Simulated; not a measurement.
# Cu2Ga2Se4, PBE +U: a self-consistent calculation at fixed positions

Program: an electronic-structure code (development build), plane waves with its own PAW datasets. The cell matches entry 1563485 of the Crystallography Open Database, at 0.982 times its volume per atom.

## Input

Lengths are in Å, energies in eV and positions fractional. Keys for the starting density, mixing and convergence are left out.

```yaml
crystal:
  lattice:
    - [-2.79288743, 2.79288743, 5.4803041]
    - [2.79288743, -2.79288743, 5.4803041]
    - [2.79288743, 2.79288743, -5.4803041]
  atoms:
    - { symbol: Cu, position: [0.0, 0.0, 0.0] }
    - { symbol: Cu, position: [0.75, 0.25, 0.5] }
    - { symbol: Ga, position: [0.5, 0.5, 0.0] }
    - { symbol: Ga, position: [0.25, 0.75, 0.5] }
    - { symbol: Se, position: [0.375, 0.37562, 0.50062] }
    - { symbol: Se, position: [0.62438, 0.125, 0.99938] }
    - { symbol: Se, position: [0.875, 0.87438, 0.49938] }
    - { symbol: Se, position: [0.12562, 0.625, 0.00062] }
kpoints:
  mp_grid: { grid: [4, 4, 5], shift: [0.5, 0.5, 0.0] }
magnetization:
  spin_polarized: false
scf:
  occupations: { method: fermi_dirac }
hamiltonian:
  pseudopotentials: { kind: paw }
  xc: pbe
  hubbard:
    projectors: all-electron-ortho-atomic
    sites:
      - { species: Cu, l: d, u_eff: 3.07 }
      - { species: Se, l: p, u_eff: 0.0 }
    v: [{ species: [Cu, Se], l: [d, p], v: 0.46, r_cut: 2.887 }]
basis:
  ecutwfc: 420
```

## Result

- Free energy: -42695.9319 eV per cell, -5336.9915 eV per atom (its zero depends on the PAW datasets)
- Energy extrapolated to zero smearing: -42695.9318 eV per cell
- Valence electrons: 128
- k-points at the start of the run: 26
- Spin: not polarised

Electrons near each atom are the smooth valence density's integral over a sphere (radii in Å: Cu 1.40, Ga 1.40, Se 1.40). The spheres may overlap, only waves up to 11 Å⁻¹ are summed, and the values aren't ionic charges.

| Atom | Electrons |
|---|---|
| Cu 1 | 18.64 |
| Cu 2 | 18.64 |
| Ga 3 | 12.17 |
| Ga 4 | 12.17 |
| Se 5 | 15.16 |
| Se 6 | 15.16 |
| Se 7 | 15.16 |
| Se 8 | 15.16 |

Long-wave Fourier components of the smooth valence density, as its integral over the cell times exp(-iG·r), in electrons:

| h k l | d, Å | Re | Im |
|---|---|---|---|
| 0 1 0 | 4.977 | 5.98 | -5.98 |
| 0 1 -1 | 4.977 | 5.98 | 5.98 |
| 1 0 0 | 4.977 | 5.98 | 5.98 |
| 1 0 -1 | 4.977 | 5.98 | -5.98 |
| 0 2 -1 | 3.204 | 48.7 | -45.4 |
| 1 1 0 | 3.204 | 48.7 | 45.4 |
| 1 1 -2 | 3.204 | 48.7 | 45.4 |
| 2 0 -1 | 3.204 | 48.7 | -45.4 |
| 1 2 -2 | 3.058 | 5.73 | -5.73 |
| 1 2 -1 | 3.058 | 5.73 | 5.73 |
| 2 1 -2 | 3.058 | 5.73 | 5.73 |
| 2 1 -1 | 3.058 | 5.73 | -5.73 |
| 1 -1 1 | 2.793 | 4.13 | 0.00 |
| 1 -1 -1 | 2.793 | 4.13 | 0.00 |

This state isn't known to be the ground state.
